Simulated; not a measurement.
# Ba2WNiO6, LDA +U: a self-consistent calculation at fixed positions

Program: an electronic-structure code (development build), plane waves with its own PAW datasets. The cell matches entry 1541639 of the Crystallography Open Database, at 0.984 times its volume per atom.

## Input

Lengths are in Å, energies in eV and positions fractional. Keys for the starting density, mixing and convergence are left out.

```yaml
crystal:
  lattice:
    - [0.0, 4.010052, 4.010052]
    - [4.010052, 0.0, 4.010052]
    - [4.010052, 4.010052, 0.0]
  atoms:
    - { symbol: Ba, position: [0.25, 0.25, 0.25] }
    - { symbol: Ba, position: [0.75, 0.75, 0.75] }
    - { symbol: W, position: [0.0, 0.0, 0.0] }
    - { symbol: Ni, position: [0.5, 0.5, 0.5] }
    - { symbol: O, position: [0.753, 0.247, 0.247] }
    - { symbol: O, position: [0.247, 0.753, 0.247] }
    - { symbol: O, position: [0.247, 0.753, 0.753] }
    - { symbol: O, position: [0.753, 0.247, 0.753] }
    - { symbol: O, position: [0.247, 0.247, 0.753] }
    - { symbol: O, position: [0.753, 0.753, 0.247] }
kpoints:
  mp_grid: { grid: [4, 4, 4], shift: [0.0, 0.0, 0.0] }
magnetization:
  spin_polarized: true
  magnetic_field: -385.86
scf:
  occupations: { method: fermi_dirac }
hamiltonian:
  pseudopotentials: { kind: paw }
  xc: lda
  hubbard:
    projectors: all-electron-ortho-atomic
    sites:
      - { species: Ni, l: d, u_eff: 6.2 }
      - { species: W, l: d, u_eff: 1.81 }
basis:
  ecutwfc: 420
```

## Result

- Free energy: -30799.0392 eV per cell, -3079.9039 eV per atom (its zero depends on the PAW datasets)
- Energy extrapolated to zero smearing: -30799.0392 eV per cell
- Valence electrons: 88
- k-points at the start of the run: 8
- Spin: collinear
- Total spin moment of the cell: about -2.0 μB

Electrons near each atom are the smooth valence density's integral over a sphere (radii in Å: Ba 1.40, W 1.40, Ni 1.38, O 0.95). The spheres may overlap, only waves up to 11 Å⁻¹ are summed, and the values aren't ionic charges. The spin moments are the program's own, from other spheres that don't overlap.

| Atom | Electrons | Spin moment, μB |
|---|---|---|
| Ba 1 | 7.40 | 0.00 |
| Ba 2 | 7.40 | 0.00 |
| W 3 | 13.03 | -0.03 |
| Ni 4 | 17.84 | -1.68 |
| O 5 | 5.69 | -0.04 |
| O 6 | 5.69 | -0.04 |
| O 7 | 5.69 | -0.04 |
| O 8 | 5.69 | -0.04 |
| O 9 | 5.69 | -0.04 |
| O 10 | 5.69 | -0.04 |

Long-wave Fourier components of the smooth valence density, as its integral over the cell times exp(-iG·r), in electrons:

| h k l | d, Å | Re | Im |
|---|---|---|---|
| 0 0 1 | 4.630 | -4.90 | 0.00 |
| 0 1 0 | 4.630 | -4.90 | 0.00 |
| 1 0 0 | 4.630 | -4.90 | 0.00 |
| 1 1 1 | 4.630 | -4.90 | 0.00 |
| 0 1 1 | 4.010 | 24.0 | 0.00 |
| 1 0 1 | 4.010 | 24.0 | 0.00 |
| 1 1 0 | 4.010 | 24.0 | 0.00 |
| 0 1 -1 | 2.836 | 17.2 | 0.00 |
| 1 0 -1 | 2.836 | 17.2 | 0.00 |
| 1 1 2 | 2.836 | 17.2 | 0.00 |
| 1 -1 0 | 2.836 | 17.2 | 0.00 |
| 1 2 1 | 2.836 | 17.2 | 0.00 |
| 2 1 1 | 2.836 | 17.2 | 0.00 |
| 0 1 2 | 2.418 | -6.74 | 0.00 |

This state isn't known to be the ground state.
